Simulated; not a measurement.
# LiBa2IrHg6, a composed functional: a self-consistent calculation at fixed positions

Program: an electronic-structure code (development build), plane waves with its own PAW datasets. The cell is a known structure type with other elements put in, at an estimated volume. It was generated, and needn't be a real material.

## Input

Lengths are in Å, energies in eV and positions fractional. Keys for the starting density, mixing and convergence are left out.

```yaml
crystal:
  lattice:
    - [0.0, 4.90190415, 4.90190415]
    - [4.90190415, 0.0, 4.90190415]
    - [4.90190415, 4.90190415, 0.0]
  atoms:
    - { symbol: Li, position: [0.5, 0.5, 0.5] }
    - { symbol: Ba, position: [0.25, 0.25, 0.25] }
    - { symbol: Ba, position: [0.75, 0.75, 0.75] }
    - { symbol: Ir, position: [0.0, 0.0, 0.0] }
    - { symbol: Hg, position: [0.767, 0.233, 0.233] }
    - { symbol: Hg, position: [0.233, 0.767, 0.233] }
    - { symbol: Hg, position: [0.233, 0.767, 0.767] }
    - { symbol: Hg, position: [0.767, 0.233, 0.767] }
    - { symbol: Hg, position: [0.233, 0.233, 0.767] }
    - { symbol: Hg, position: [0.767, 0.767, 0.233] }
kpoints:
  mp_grid: { grid: [3, 3, 3], shift: [0.0, 0.0, 0.0] }
magnetization:
  spin_polarized: false
scf:
  occupations: { method: cold, width: 0.0578 }
  lower_state_search: "off"
hamiltonian:
  pseudopotentials: { kind: paw }
  xc: { exchange: { pbe: 0.32, rpbe: 0.68 }, correlation: lda }
basis:
  ecutwfc: 420
```

## Result

- Free energy: -107782.6364 eV per cell, -10778.2636 eV per atom (its zero depends on the PAW datasets)
- Energy extrapolated to zero smearing: -107782.6331 eV per cell
- Valence electrons: 160
- k-points at the start of the run: 4
- Spin: not polarised

Electrons near each atom are the smooth valence density's integral over a sphere (radii in Å: Li 1.40, Ba 1.40, Ir 1.40, Hg 1.40). The spheres may overlap, only waves up to 11 Å⁻¹ are summed, and the values aren't ionic charges.

| Atom | Electrons |
|---|---|
| Li 1 | 3.13 |
| Ba 2 | 7.43 |
| Ba 3 | 7.43 |
| Ir 4 | 17.54 |
| Hg 5 | 18.98 |
| Hg 6 | 18.98 |
| Hg 7 | 18.98 |
| Hg 8 | 18.98 |
| Hg 9 | 18.98 |
| Hg 10 | 18.98 |

Long-wave Fourier components of the smooth valence density, as its integral over the cell times exp(-iG·r), in electrons:

| h k l | d, Å | Re | Im |
|---|---|---|---|
| 0 0 1 | 5.660 | 22.9 | 0.00 |
| 0 1 0 | 5.660 | 22.9 | 0.00 |
| 1 0 0 | 5.660 | 22.9 | 0.00 |
| 1 1 1 | 5.660 | 22.9 | 0.00 |
| 0 1 1 | 4.902 | 37.6 | 0.00 |
| 1 0 1 | 4.902 | 37.6 | 0.00 |
| 1 1 0 | 4.902 | 37.6 | 0.00 |
| 1 1 2 | 3.466 | -4.51 | 0.00 |
| 1 -1 0 | 3.466 | -4.51 | 0.00 |
| 0 1 -1 | 3.466 | -4.51 | 0.00 |
| 1 0 -1 | 3.466 | -4.51 | 0.00 |
| 1 2 1 | 3.466 | -4.51 | 0.00 |
| 2 1 1 | 3.466 | -4.51 | 0.00 |
| 0 2 1 | 2.956 | 5.58 | 0.00 |

This state isn't known to be the ground state.
